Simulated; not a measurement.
# Ba2S2, r2SCAN: a self-consistent calculation at fixed positions

Program: an electronic-structure code (development build), plane waves with its own PAW datasets. The cell is strained, with displaced atoms. It was generated, and needn't be a real material.

## Input

Lengths are in Å, energies in eV and positions fractional. Keys for the starting density, mixing and convergence are left out.

```yaml
crystal:
  lattice:
    - [-3.43012, 6.578384, 3.190183]
    - [3.251471, -0.053043, 3.117621]
    - [3.22799, 3.202908, -0.029562]
  atoms:
    - { symbol: Ba, position: [0.997549, 0.019407, 0.003593] }
    - { symbol: Ba, position: [0.492886, 0.501061, 0.99208] }
    - { symbol: S, position: [0.256077, 0.747534, 0.498391] }
    - { symbol: S, position: [0.746621, 0.234053, 0.507007] }
kpoints:
  mp_grid: { grid: [3, 5, 5], shift: [0.5, 0.0, 0.5] }
magnetization:
  spin_polarized: false
scf:
  occupations: { method: fermi_dirac }
  lower_state_search: "off"
hamiltonian:
  pseudopotentials: { kind: paw }
  xc: r2scan
basis:
  ecutwfc: 500
```

## Result

- Free energy: -13750.1759 eV per cell, -3437.5440 eV per atom (its zero depends on the PAW datasets)
- Energy extrapolated to zero smearing: -13750.1759 eV per cell
- Valence electrons: 32
- k-points at the start of the run: 38
- Spin: not polarised

Electrons near each atom are the smooth valence density's integral over a sphere (radii in Å: Ba 1.40, S 1.32). The spheres may overlap, only waves up to 11 Å⁻¹ are summed, and the values aren't ionic charges.

| Atom | Electrons |
|---|---|
| Ba 1 | 7.33 |
| Ba 2 | 7.35 |
| S 3 | 5.34 |
| S 4 | 5.32 |

Long-wave Fourier components of the smooth valence density, as its integral over the cell times exp(-iG·r), in electrons:

| h k l | d, Å | Re | Im |
|---|---|---|---|
| 1 0 0 | 7.599 | -0.33 | -0.22 |
| 1 0 1 | 3.889 | 0.04 | -0.51 |
| 0 1 1 | 3.883 | -0.17 | -0.94 |
| 0 1 0 | 3.813 | 0.28 | -0.54 |
| 2 0 0 | 3.799 | 2.13 | 0.72 |
| 1 -1 0 | 3.742 | 2.07 | 1.41 |
| 0 0 1 | 3.710 | 2.09 | 0.26 |
| 1 1 1 | 3.664 | 2.02 | -0.43 |
| 1 -1 -1 | 3.282 | 14.3 | 0.32 |
| 2 0 1 | 3.258 | 14.1 | 0.35 |
| 1 1 0 | 3.150 | 13.3 | 0.05 |
| 2 -1 0 | 3.033 | 0.06 | 0.19 |
| 1 0 -1 | 2.964 | 0.28 | 0.15 |
| 2 1 1 | 2.920 | 0.38 | -0.80 |

This state isn't known to be the ground state.
